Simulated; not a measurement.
# Eu, PBE: a self-consistent calculation at fixed positions

Program: an electronic-structure code (development build), plane waves with its own PAW datasets. The system is an isolated atom, molecule or cluster in a periodic box.

## Input

Lengths are in Å, energies in eV and positions fractional. Keys for the starting density, mixing and convergence are left out.

```yaml
crystal:
  lattice:
    - [5.344815, 0.0, 0.0]
    - [0.0, 6.720711, 0.0]
    - [0.0, 0.0, 8.74841]
  atoms:
    - { symbol: Eu, position: [0.335056, 0.237864, 0.531047] }
kpoints:
  mp_grid: { grid: [1, 1, 1], shift: [0.0, 0.0, 0.0] }
magnetization:
  spin_polarized: false
scf:
  occupations: { method: fermi_dirac }
  lower_state_search: "off"
hamiltonian:
  pseudopotentials: { kind: paw }
  xc: pbe
basis:
  ecutwfc: 420
```

## Result

- Free energy: -8758.6016 eV per cell, -8758.6016 eV per atom (its zero depends on the PAW datasets)
- Energy extrapolated to zero smearing: -8758.1233 eV per cell
- Valence electrons: 17
- k-points at the start of the run: 1
- Spin: not polarised

Electrons near each atom are the smooth valence density's integral over a sphere (radii in Å: Eu 1.40). The spheres may overlap, only waves up to 11 Å⁻¹ are summed, and the values aren't ionic charges.

| Atom | Electrons |
|---|---|
| Eu 1 | 14.63 |

Long-wave Fourier components of the smooth valence density, as its integral over the cell times exp(-iG·r), in electrons:

| h k l | d, Å | Re | Im |
|---|---|---|---|
| 0 0 1 | 8.748 | -15.2 | 3.00 |
| 0 1 0 | 6.721 | 1.10 | -14.4 |
| 1 0 0 | 5.345 | -6.73 | -11.4 |
| 0 1 1 | 5.330 | 1.60 | 13.4 |
| 0 1 -1 | 5.330 | -3.62 | 13.0 |
| 1 0 1 | 4.561 | 8.32 | 9.31 |
| 1 0 -1 | 4.561 | 4.16 | 11.8 |
| 0 0 2 | 4.374 | 11.6 | -4.78 |
| 1 1 0 | 4.183 | -10.8 | 5.31 |
| 1 -1 0 | 4.183 | 9.83 | -6.87 |
| 1 1 1 | 3.774 | 9.05 | -6.92 |
| 1 1 -1 | 3.774 | 11.0 | -2.96 |
| 1 -1 1 | 3.774 | -7.89 | 8.22 |
| 1 -1 -1 | 3.774 | -10.4 | 4.60 |

This state isn't known to be the ground state.
